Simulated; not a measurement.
# O, PBEsol: a self-consistent calculation at fixed positions

Program: an electronic-structure code (development build), plane waves with its own PAW datasets. The system is an isolated atom, molecule or cluster in a periodic box.

## Input

Lengths are in Å, energies in eV and positions fractional. Keys for the starting density, mixing and convergence are left out.

```yaml
crystal:
  lattice:
    - [11.155907, 0.0, 0.0]
    - [0.0, 9.947007, 0.0]
    - [0.0, 0.0, 11.675162]
  atoms:
    - { symbol: O, position: [0.503771, 0.561352, 0.399901] }
kpoints:
  mp_grid: { grid: [1, 1, 1], shift: [0.0, 0.0, 0.0] }
magnetization:
  spin_polarized: false
scf:
  occupations: { method: cold, width: 0.0212 }
  lower_state_search: "off"
hamiltonian:
  pseudopotentials: { kind: paw }
  xc: pbesol
basis:
  ecutwfc: 420
```

## Result

- Free energy: -553.0820 eV per cell, -553.0820 eV per atom (its zero depends on the PAW datasets)
- Energy extrapolated to zero smearing: -553.0768 eV per cell
- Valence electrons: 6
- k-points at the start of the run: 1
- Spin: not polarised

Electrons near each atom are the smooth valence density's integral over a sphere (radii in Å: O 0.95). The spheres may overlap, only waves up to 11 Å⁻¹ are summed, and the values aren't ionic charges.

| Atom | Electrons |
|---|---|
| O 1 | 5.00 |

Long-wave Fourier components of the smooth valence density, as its integral over the cell times exp(-iG·r), in electrons:

| h k l | d, Å | Re | Im |
|---|---|---|---|
| 0 0 1 | 11.675 | -4.73 | -3.44 |
| 1 0 0 | 11.156 | -5.83 | 0.14 |
| 0 1 0 | 9.947 | -5.36 | 2.18 |
| 1 0 1 | 8.066 | 4.67 | 3.23 |
| 1 0 -1 | 8.066 | 4.51 | -3.45 |
| 0 1 1 | 7.572 | 5.48 | 1.36 |
| 0 1 -1 | 7.572 | 2.98 | -4.79 |
| 1 1 0 | 7.424 | 5.16 | -2.24 |
| 1 -1 0 | 7.424 | 5.26 | 1.99 |
| 1 1 1 | 6.265 | -5.35 | -1.20 |
| 1 1 -1 | 6.265 | -2.79 | 4.73 |
| 1 -1 1 | 6.265 | -3.01 | -4.59 |
| 1 -1 -1 | 6.265 | -5.29 | 1.45 |
| 0 0 2 | 5.838 | 1.67 | 5.15 |

This state isn't known to be the ground state.
